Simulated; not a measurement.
# RuO2Ag2, a composed functional: a self-consistent calculation at fixed positions

Program: an electronic-structure code (development build), plane waves with its own PAW datasets. The cell is a known structure type with other elements put in, at an estimated volume. It was generated, and needn't be a real material.

## Input

Lengths are in Å, energies in eV and positions fractional. Keys for the starting density, mixing and convergence are left out.

```yaml
crystal:
  lattice:
    - [0.0, 3.001875, 0.0]
    - [2.599724, -1.500938, 0.0]
    - [-0.866568, 1.500938, -8.270167]
  atoms:
    - { symbol: Ru, position: [0.0, 0.0, 0.0] }
    - { symbol: O, position: [0.3894, 0.6521, 0.8733] }
    - { symbol: O, position: [0.6106, 0.3479, 0.1267] }
    - { symbol: Ag, position: [0.7911, 0.22333, 0.64113] }
    - { symbol: Ag, position: [0.2089, 0.77667, 0.35887] }
kpoints:
  mp_grid: { grid: [7, 7, 2], shift: [0.5, 0.5, 0.0] }
magnetization:
  spin_polarized: false
scf:
  occupations: { method: gaussian, width: 0.0124 }
  lower_state_search: "off"
hamiltonian:
  pseudopotentials: { kind: paw }
  xc: { exchange: r2scan, correlation: pbe }
basis:
  ecutwfc: 500
```

## Result

- Free energy: -22231.6750 eV per cell, -4446.3350 eV per atom (its zero depends on the PAW datasets)
- Energy extrapolated to zero smearing: -22231.6746 eV per cell
- Valence electrons: 66
- k-points at the start of the run: 50
- Spin: not polarised

Electrons near each atom are the smooth valence density's integral over a sphere (radii in Å: Ru 1.40, O 0.95, Ag 1.40). The spheres may overlap, only waves up to 11 Å⁻¹ are summed, and the values aren't ionic charges.

| Atom | Electrons |
|---|---|
| Ru 1 | 15.71 |
| O 2 | 5.77 |
| O 3 | 5.77 |
| Ag 4 | 17.98 |
| Ag 5 | 17.98 |

Long-wave Fourier components of the smooth valence density, as its integral over the cell times exp(-iG·r), in electrons:

| h k l | d, Å | Re | Im |
|---|---|---|---|
| 0 0 1 | 8.270 | 0.26 | 0.00 |
| 0 0 2 | 4.135 | 5.77 | 0.00 |
| 0 0 3 | 2.757 | 23.7 | 0.00 |
| 0 1 0 | 2.586 | 7.42 | 0.00 |
| 1 0 0 | 2.586 | 7.88 | 0.00 |
| 1 -1 1 | 2.586 | 7.88 | 0.00 |
| 0 1 -1 | 2.545 | -9.66 | 0.00 |
| 1 0 1 | 2.544 | -12.6 | 0.00 |
| 1 -1 0 | 2.544 | -12.6 | 0.00 |
| 0 1 1 | 2.398 | 13.9 | 0.00 |
| 1 0 -1 | 2.398 | 12.4 | 0.00 |
| 1 -1 2 | 2.398 | 12.4 | 0.00 |
| 0 1 -2 | 2.303 | 31.8 | 0.00 |
| 1 0 2 | 2.303 | 29.8 | 0.00 |

This state isn't known to be the ground state.
